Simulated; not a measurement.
# CsCdCl3, r2SCAN: a self-consistent calculation at fixed positions

Program: an electronic-structure code (development build), plane waves with its own PAW datasets. The cell is strained, with displaced atoms. It was generated, and needn't be a real material.

## Input

Lengths are in Å, energies in eV and positions fractional. Keys for the starting density, mixing and convergence are left out.

```yaml
crystal:
  lattice:
    - [5.214157, -0.072128, 0.028742]
    - [-0.072128, 5.106284, -0.038802]
    - [0.028742, -0.038802, 5.164919]
  atoms:
    - { symbol: Cs, position: [0.002257, 0.970227, 0.96132] }
    - { symbol: Cd, position: [0.482433, 0.515478, 0.4758] }
    - { symbol: Cl, position: [0.022467, 0.488529, 0.505874] }
    - { symbol: Cl, position: [0.506072, 0.013483, 0.514145] }
    - { symbol: Cl, position: [0.491579, 0.508334, 0.991514] }
kpoints:
  mp_grid: { grid: [4, 4, 4], shift: [0.5, 0.0, 0.5] }
magnetization:
  spin_polarized: false
scf:
  occupations: { method: fermi_dirac, width: 0.0186 }
  lower_state_search: "off"
hamiltonian:
  pseudopotentials: { kind: paw }
  xc: r2scan
basis:
  ecutwfc: 500
```

## Result

- Free energy: -17213.3676 eV per cell, -3442.6735 eV per atom (its zero depends on the PAW datasets)
- Energy extrapolated to zero smearing: -17213.3676 eV per cell
- Valence electrons: 50
- k-points at the start of the run: 32
- Spin: not polarised

Electrons near each atom are the smooth valence density's integral over a sphere (radii in Å: Cs 1.40, Cd 1.40, Cl 1.28). The spheres may overlap, only waves up to 11 Å⁻¹ are summed, and the values aren't ionic charges.

| Atom | Electrons |
|---|---|
| Cs 1 | 6.69 |
| Cd 2 | 18.67 |
| Cl 3 | 6.29 |
| Cl 4 | 6.28 |
| Cl 5 | 6.27 |

Long-wave Fourier components of the smooth valence density, as its integral over the cell times exp(-iG·r), in electrons:

| h k l | d, Å | Re | Im |
|---|---|---|---|
| 1 0 0 | 5.212 | -16.7 | -2.86 |
| 0 0 1 | 5.164 | -16.6 | -0.14 |
| 0 1 0 | 5.104 | -16.7 | 2.16 |
| 1 -1 0 | 3.699 | 14.4 | 3.51 |
| 1 0 1 | 3.688 | 14.1 | 4.64 |
| 0 1 -1 | 3.658 | 14.2 | -3.00 |
| 1 0 -1 | 3.649 | 14.5 | -0.98 |
| 0 1 1 | 3.604 | 14.2 | 3.43 |
| 1 1 0 | 3.597 | 14.5 | 1.76 |
| 1 -1 1 | 3.034 | 1.03 | -5.14 |
| 1 -1 -1 | 2.981 | -0.27 | -1.98 |
| 1 1 -1 | 2.956 | 0.08 | 1.22 |
| 1 1 1 | 2.947 | -0.23 | -1.96 |
| 2 0 0 | 2.606 | 22.2 | 1.89 |

This state isn't known to be the ground state.
